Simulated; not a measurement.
# NiCa2N2, PBE: a self-consistent calculation at fixed positions

Program: an electronic-structure code (development build), plane waves with its own PAW datasets. The cell is a known structure type with other elements put in, then strained and with its atoms displaced. It was generated, and needn't be a real material.

## Input

Lengths are in Å, energies in eV and positions fractional. Keys for the starting density, mixing and convergence are left out.

```yaml
crystal:
  lattice:
    - [-0.002394, 3.56645, 0.000734]
    - [3.564794, -0.002394, 0.002496]
    - [1.776791, 1.780733, -6.309521]
  atoms:
    - { symbol: Ni, position: [0.995021, 0.012441, 0.003505] }
    - { symbol: Ca, position: [0.351837, 0.339638, 0.323551] }
    - { symbol: Ca, position: [0.667565, 0.665462, 0.668342] }
    - { symbol: "N", position: [0.152562, 0.152206, 0.705329] }
    - { symbol: "N", position: [0.849431, 0.85489, 0.290827] }
kpoints:
  mp_grid: { grid: [5, 5, 3], shift: [0.0, 0.0, 0.5] }
magnetization:
  spin_polarized: false
scf:
  occupations: { method: fermi_dirac }
  lower_state_search: "off"
hamiltonian:
  pseudopotentials: { kind: paw }
  xc: pbe
basis:
  ecutwfc: 420
```

## Result

- Free energy: -10244.2603 eV per cell, -2048.8521 eV per atom (its zero depends on the PAW datasets)
- Energy extrapolated to zero smearing: -10244.1768 eV per cell
- Valence electrons: 48
- k-points at the start of the run: 38
- Spin: not polarised

Electrons near each atom are the smooth valence density's integral over a sphere (radii in Å: Ni 1.38, Ca 1.40, N 1.02). The spheres may overlap, only waves up to 11 Å⁻¹ are summed, and the values aren't ionic charges.

| Atom | Electrons |
|---|---|
| Ni 1 | 17.96 |
| Ca 2 | 8.61 |
| Ca 3 | 8.61 |
| N 4 | 4.74 |
| N 5 | 4.80 |

Long-wave Fourier components of the smooth valence density, as its integral over the cell times exp(-iG·r), in electrons:

| h k l | d, Å | Re | Im |
|---|---|---|---|
| 0 0 1 | 6.311 | 6.30 | -0.59 |
| 1 0 0 | 3.432 | 12.0 | 0.84 |
| 0 1 0 | 3.432 | 12.4 | -1.12 |
| 1 0 1 | 3.432 | 13.2 | 0.38 |
| 0 1 1 | 3.429 | 12.6 | -1.55 |
| 0 0 2 | 3.156 | 1.05 | -1.11 |
| 0 1 -1 | 2.722 | 17.3 | -0.95 |
| 1 0 -1 | 2.721 | 17.2 | -0.09 |
| 1 0 2 | 2.720 | 17.5 | -0.38 |
| 0 1 2 | 2.718 | 17.3 | -1.23 |
| 1 -1 0 | 2.523 | 27.6 | 1.01 |
| 1 1 1 | 2.520 | 27.6 | -1.43 |
| 1 -1 1 | 2.343 | 5.86 | 1.06 |
| 1 -1 -1 | 2.342 | 6.11 | 1.81 |

This state isn't known to be the ground state.
